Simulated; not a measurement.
# Tl3Er3Pd3, PBE: a self-consistent calculation at fixed positions

Program: an electronic-structure code (development build), plane waves with its own PAW datasets. The cell matches entry 1524358 of the Crystallography Open Database, at 0.984 times its volume per atom.

## Input

Lengths are in Å, energies in eV and positions fractional. Keys for the starting density, mixing and convergence are left out.

```yaml
crystal:
  lattice:
    - [7.681164, 0.0, 0.0]
    - [-3.840582, 6.652085, 0.0]
    - [0.0, 0.0, 3.682423]
  atoms:
    - { symbol: Tl, position: [0.245, 0.0, 0.0] }
    - { symbol: Tl, position: [0.755, 0.755, 0.0] }
    - { symbol: Tl, position: [0.0, 0.245, 0.0] }
    - { symbol: Er, position: [0.585, 0.0, 0.5] }
    - { symbol: Er, position: [0.415, 0.415, 0.5] }
    - { symbol: Er, position: [0.0, 0.585, 0.5] }
    - { symbol: Pd, position: [0.3333, 0.6667, 0.0] }
    - { symbol: Pd, position: [0.6667, 0.3333, 0.0] }
    - { symbol: Pd, position: [0.0, 0.0, 0.5] }
kpoints:
  mp_grid: { grid: [3, 3, 5], shift: [0.0, 0.0, 0.5] }
magnetization:
  spin_polarized: false
scf:
  occupations: { method: fermi_dirac }
  lower_state_search: "off"
hamiltonian:
  pseudopotentials: { kind: paw }
  xc: pbe
basis:
  ecutwfc: 420
```

## Result

- Free energy: -91513.9421 eV per cell, -10168.2158 eV per atom (its zero depends on the PAW datasets)
- Energy extrapolated to zero smearing: -91513.0939 eV per cell
- Valence electrons: 159
- k-points at the start of the run: 12
- Spin: not polarised

Electrons near each atom are the smooth valence density's integral over a sphere (radii in Å: Tl 1.40, Er 1.40, Pd 1.40). The spheres may overlap, only waves up to 11 Å⁻¹ are summed, and the values aren't ionic charges.

| Atom | Electrons |
|---|---|
| Tl 1 | 11.52 |
| Tl 2 | 11.52 |
| Tl 3 | 11.52 |
| Er 4 | 20.04 |
| Er 5 | 20.04 |
| Er 6 | 20.04 |
| Pd 7 | 17.36 |
| Pd 8 | 17.36 |
| Pd 9 | 17.66 |

Long-wave Fourier components of the smooth valence density, as its integral over the cell times exp(-iG·r), in electrons:

| h k l | d, Å | Re | Im |
|---|---|---|---|
| 1 0 0 | 6.652 | -2.38 | 0.00 |
| 0 1 0 | 6.652 | -2.38 | 0.00 |
| 1 -1 0 | 6.652 | -2.40 | 0.00 |
| 1 1 0 | 3.841 | 12.4 | 14.8 |
| 2 -1 0 | 3.841 | 12.4 | -14.8 |
| 1 -2 0 | 3.841 | 12.4 | 14.8 |
| 0 0 1 | 3.682 | -10.4 | 0.00 |
| 2 0 0 | 3.326 | 22.8 | 0.00 |
| 0 2 0 | 3.326 | 22.8 | 0.00 |
| 2 -2 0 | 3.326 | 22.8 | 0.00 |
| 0 1 1 | 3.222 | -5.81 | 0.00 |
| 0 1 -1 | 3.222 | -5.81 | 0.00 |
| 1 0 1 | 3.222 | -5.81 | 0.00 |
| 1 0 -1 | 3.222 | -5.81 | 0.00 |

This state isn't known to be the ground state.
